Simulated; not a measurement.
# Sn2Li7, PBE: a self-consistent calculation at fixed positions

Program: an electronic-structure code (development build), plane waves with its own PAW datasets. The cell is a known structure type with other elements put in, at an estimated volume. It was generated, and needn't be a real material.

## Input

Lengths are in Å, energies in eV and positions fractional. Keys for the starting density, mixing and convergence are left out.

```yaml
crystal:
  lattice:
    - [4.606401, 0.0, 0.0]
    - [-2.303201, 3.989264, 0.0]
    - [0.0, 0.0, 8.32759]
  atoms:
    - { symbol: Sn, position: [0.3333, 0.6667, 0.25] }
    - { symbol: Sn, position: [0.6667, 0.3333, 0.75] }
    - { symbol: Li, position: [0.3333, 0.6667, 0.917] }
    - { symbol: Li, position: [0.6667, 0.3333, 0.083] }
    - { symbol: Li, position: [0.3333, 0.6667, 0.583] }
    - { symbol: Li, position: [0.6667, 0.3333, 0.417] }
    - { symbol: Li, position: [0.0, 0.0, 0.333] }
    - { symbol: Li, position: [0.0, 0.0, 0.667] }
    - { symbol: Li, position: [0.0, 0.0, 0.0] }
kpoints:
  mp_grid: { grid: [5, 5, 2], shift: [0.0, 0.0, 0.0] }
magnetization:
  spin_polarized: false
scf:
  occupations: { method: fermi_dirac, width: 0.0499 }
  lower_state_search: "off"
hamiltonian:
  pseudopotentials: { kind: paw }
  xc: pbe
basis:
  ecutwfc: 420
```

## Result

- Free energy: -13484.5957 eV per cell, -1498.2884 eV per atom (its zero depends on the PAW datasets)
- Energy extrapolated to zero smearing: -13484.5841 eV per cell
- Valence electrons: 49
- k-points at the start of the run: 18
- Spin: not polarised

Electrons near each atom are the smooth valence density's integral over a sphere (radii in Å: Sn 1.40, Li 1.40). The spheres may overlap, only waves up to 11 Å⁻¹ are summed, and the values aren't ionic charges.

| Atom | Electrons |
|---|---|
| Sn 1 | 12.32 |
| Sn 2 | 12.32 |
| Li 3 | 2.72 |
| Li 4 | 2.72 |
| Li 5 | 2.72 |
| Li 6 | 2.72 |
| Li 7 | 2.77 |
| Li 8 | 2.77 |
| Li 9 | 2.56 |

Long-wave Fourier components of the smooth valence density, as the integral over the cell of the density times exp(-iG·r), in electrons:

| h k l | d, Å | Re | Im |
|---|---|---|---|
| 0 0 2 | 4.164 | -16.4 | 0.00 |
| 0 1 0 | 3.989 | -8.02 | 0.00 |
| 1 0 0 | 3.989 | -8.02 | 0.00 |
| 1 -1 0 | 3.989 | -8.04 | 0.00 |
| 0 1 1 | 3.598 | 12.8 | 0.00 |
| 0 1 -1 | 3.598 | -12.8 | 0.00 |
| 1 0 1 | 3.598 | -12.8 | 0.00 |
| 1 0 -1 | 3.598 | 12.8 | 0.00 |
| 1 -1 1 | 3.598 | 12.8 | 0.00 |
| 1 -1 -1 | 3.598 | -12.8 | 0.00 |
| 0 1 2 | 2.881 | 5.88 | 0.00 |
| 0 1 -2 | 2.881 | 5.91 | 0.00 |
| 1 0 2 | 2.881 | 5.91 | 0.00 |
| 1 0 -2 | 2.881 | 5.88 | 0.00 |

This state isn't known to be the ground state.
